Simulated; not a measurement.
# Ce3Cd3Gd3, PBE: a self-consistent calculation at fixed positions

Program: an electronic-structure code (development build), plane waves with its own PAW datasets. The cell is a known structure type with other elements put in, at an estimated volume. It was generated, and needn't be a real material.

## Input

Lengths are in Å, energies in eV and positions fractional. Keys for the starting density, mixing and convergence are left out.

```yaml
crystal:
  lattice:
    - [4.250159, 7.361489, 0.0]
    - [-4.250159, 7.361489, 0.0]
    - [0.0, 0.0, 4.546169]
  atoms:
    - { symbol: Ce, position: [0.58362, 0.41638, 0.5] }
    - { symbol: Ce, position: [0.41638, 0.0, 0.5] }
    - { symbol: Ce, position: [0.0, 0.58362, 0.5] }
    - { symbol: Cd, position: [0.0, 0.0, 0.5] }
    - { symbol: Gd, position: [0.2375, 0.7625, 0.0] }
    - { symbol: Gd, position: [0.7625, 0.0, 0.0] }
    - { symbol: Gd, position: [0.0, 0.2375, 0.0] }
    - { symbol: Cd, position: [0.3333, 0.3334, 0.0] }
    - { symbol: Cd, position: [0.6667, 0.6666, 0.0] }
kpoints:
  mp_grid: { grid: [3, 3, 4], shift: [0.0, 0.0, 0.0] }
magnetization:
  spin_polarized: false
scf:
  occupations: { method: fermi_dirac, width: 0.0881 }
  lower_state_search: "off"
hamiltonian:
  pseudopotentials: { kind: paw }
  xc: pbe
basis:
  ecutwfc: 420
```

## Result

- Free energy: -72465.8512 eV per cell, -8051.7612 eV per atom (its zero depends on the PAW datasets)
- Energy extrapolated to zero smearing: -72464.4557 eV per cell
- Valence electrons: 150
- k-points at the start of the run: 12
- Spin: not polarised

Electrons near each atom are the smooth valence density's integral over a sphere (radii in Å: Ce 1.40, Cd 1.40, Gd 1.40). The spheres may overlap, only waves up to 11 Å⁻¹ are summed, and the values aren't ionic charges.

| Atom | Electrons |
|---|---|
| Ce 1 | 9.25 |
| Ce 2 | 9.25 |
| Ce 3 | 9.25 |
| Cd 4 | 18.97 |
| Gd 5 | 15.88 |
| Gd 6 | 15.87 |
| Gd 7 | 15.88 |
| Cd 8 | 18.81 |
| Cd 9 | 18.81 |

Long-wave Fourier components of the smooth valence density, as its integral over the cell times exp(-iG·r), in electrons:

| h k l | d, Å | Re | Im |
|---|---|---|---|
| 0 1 0 | 7.362 | 11.4 | 0.00 |
| 1 1 0 | 7.362 | 11.4 | 0.00 |
| 1 0 0 | 7.362 | 11.4 | 0.00 |
| 0 0 1 | 4.546 | 35.3 | 0.00 |
| 1 2 0 | 4.250 | 28.9 | 11.1 |
| 1 -1 0 | 4.250 | 28.9 | 11.1 |
| 2 1 0 | 4.250 | 28.9 | -11.1 |
| 0 1 1 | 3.868 | -11.8 | 0.00 |
| 0 1 -1 | 3.868 | -11.8 | 0.00 |
| 1 1 1 | 3.868 | -11.8 | 0.00 |
| 1 1 -1 | 3.868 | -11.8 | 0.00 |
| 1 0 1 | 3.868 | -11.8 | 0.00 |
| 1 0 -1 | 3.868 | -11.8 | 0.00 |
| 0 2 0 | 3.681 | 0.26 | 0.00 |

This state isn't known to be the ground state.
